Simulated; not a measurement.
# NaCs, r2SCAN: a self-consistent calculation at fixed positions

Program: an electronic-structure code (development build), plane waves with its own PAW datasets. The cell is a known structure type with other elements put in, at an estimated volume. It was generated, and needn't be a real material.

## Input

Lengths are in Å, energies in eV and positions fractional. Keys for the starting density, mixing and convergence are left out.

```yaml
crystal:
  lattice:
    - [4.064677, 0.0, 0.0]
    - [0.0, 4.064677, 0.0]
    - [0.0, 0.0, 4.064677]
  atoms:
    - { symbol: Na, position: [0.0, 0.0, 0.0] }
    - { symbol: Cs, position: [0.5, 0.5, 0.5] }
kpoints:
  mp_grid: { grid: [5, 5, 5], shift: [0.0, 0.0, 0.0] }
magnetization:
  spin_polarized: false
scf:
  occupations: { method: gaussian, width: 0.0769 }
  lower_state_search: "off"
hamiltonian:
  pseudopotentials: { kind: paw }
  xc: r2scan
basis:
  ecutwfc: 500
```

## Result

- Free energy: -7173.2385 eV per cell, -3586.6192 eV per atom (its zero depends on the PAW datasets)
- Energy extrapolated to zero smearing: -7173.2385 eV per cell
- Valence electrons: 18
- k-points at the start of the run: 10
- Spin: not polarised

Electrons near each atom are the smooth valence density's integral over a sphere (radii in Å: Na 1.40, Cs 1.40). The spheres may overlap, only waves up to 11 Å⁻¹ are summed, and the values aren't ionic charges.

| Atom | Electrons |
|---|---|
| Na 1 | 8.40 |
| Cs 2 | 6.73 |

Long-wave Fourier components of the smooth valence density, as its integral over the cell times exp(-iG·r), in electrons:

| h k l | d, Å | Re | Im |
|---|---|---|---|
| 0 0 1 | 4.065 | 2.74 | 0.00 |
| 0 1 0 | 4.065 | 2.74 | 0.00 |
| 1 0 0 | 4.065 | 2.74 | 0.00 |
| 0 1 1 | 2.874 | 9.21 | 0.00 |
| 0 1 -1 | 2.874 | 9.21 | 0.00 |
| 1 0 1 | 2.874 | 9.21 | 0.00 |
| 1 0 -1 | 2.874 | 9.21 | 0.00 |
| 1 1 0 | 2.874 | 9.21 | 0.00 |
| 1 -1 0 | 2.874 | 9.21 | 0.00 |
| 1 1 1 | 2.347 | 4.37 | 0.00 |
| 1 1 -1 | 2.347 | 4.37 | 0.00 |
| 1 -1 1 | 2.347 | 4.37 | 0.00 |
| 1 -1 -1 | 2.347 | 4.37 | 0.00 |
| 0 0 2 | 2.032 | 6.04 | 0.00 |

This state isn't known to be the ground state.
